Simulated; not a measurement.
# Ag2AsKO4, a composed functional: a self-consistent calculation at fixed positions

Program: an electronic-structure code (development build), plane waves with its own PAW datasets. The cell is a slab in vacuum. It was generated, and needn't be a real material.

## Input

Lengths are in Å, energies in eV and positions fractional. Keys for the starting density, mixing and convergence are left out.

```yaml
crystal:
  lattice:
    - [5.490494, 0.0, 0.0]
    - [-2.629182, 4.885774, 0.0]
    - [0.0, 0.0, 20.48821499]
  atoms:
    - { symbol: Ag, position: [0.149764, 0.911232, 0.58512735] }
    - { symbol: Ag, position: [0.437486, 0.60693, 0.4761092] }
    - { symbol: As, position: [0.071399, 0.945295, 0.42089849] }
    - { symbol: K, position: [0.797225, 0.256454, 0.5355973] }
    - { symbol: O, position: [0.701014, 0.714717, 0.57479869] }
    - { symbol: O, position: [0.248279, 0.148688, 0.4880606] }
    - { symbol: O, position: [0.036981, 0.624514, 0.43000193] }
    - { symbol: O, position: [0.753232, 0.926996, 0.41487265] }
kpoints:
  mp_grid: { grid: [4, 4, 1], shift: [0.0, 0.0, 0.0] }
magnetization:
  spin_polarized: false
scf:
  occupations: { method: fermi_dirac }
  lower_state_search: "off"
hamiltonian:
  pseudopotentials: { kind: paw }
  xc:
    exchange: { pbe: { weight: 1.0, kappa: 0.947, mu: 0.1742 } }
    correlation: { pbe: { weight: 1.0, beta: 0.0306 } }
efield:
  axis: 3
  dipole_correction: true
  amplitude: -0.111
basis:
  ecutwfc: 420
```

## Result

- Free energy: -23789.8655 eV per cell, -2973.7332 eV per atom (its zero depends on the PAW datasets)
- Energy extrapolated to zero smearing: -23789.8122 eV per cell
- Valence electrons: 86
- k-points at the start of the run: 10
- Spin: not polarised

Electrons near each atom are the smooth valence density's integral over a sphere (radii in Å: Ag 1.40, As 1.40, K 1.40, O 0.95). The spheres may overlap, only waves up to 11 Å⁻¹ are summed, and the values aren't ionic charges.

| Atom | Electrons |
|---|---|
| Ag 1 | 17.88 |
| Ag 2 | 17.89 |
| As 3 | 15.64 |
| K 4 | 7.84 |
| O 5 | 5.39 |
| O 6 | 5.67 |
| O 7 | 5.63 |
| O 8 | 5.65 |

Long-wave Fourier components of the smooth valence density, as its integral over the cell times exp(-iG·r), in electrons:

| h k l | d, Å | Re | Im |
|---|---|---|---|
| 0 0 1 | 20.488 | -78.2 | -1.69 |
| 0 0 2 | 10.244 | 57.4 | 3.58 |
| 0 0 3 | 6.829 | -29.9 | -5.68 |
| 0 0 4 | 5.122 | 3.52 | 7.76 |
| 0 1 0 | 4.886 | 15.4 | 23.0 |
| 1 0 0 | 4.835 | 11.5 | -13.6 |
| 0 1 1 | 4.753 | -11.2 | -18.4 |
| 0 1 -1 | 4.753 | -12.6 | -21.5 |
| 1 -1 0 | 4.738 | 18.5 | -9.58 |
| 1 0 1 | 4.706 | -7.47 | 11.5 |
| 1 0 -1 | 4.706 | -9.69 | 13.3 |
| 1 -1 1 | 4.616 | -10.4 | 3.85 |
| 1 -1 -1 | 4.616 | -23.1 | 10.0 |
| 0 1 2 | 4.410 | 1.12 | 8.88 |

This state isn't known to be the ground state.
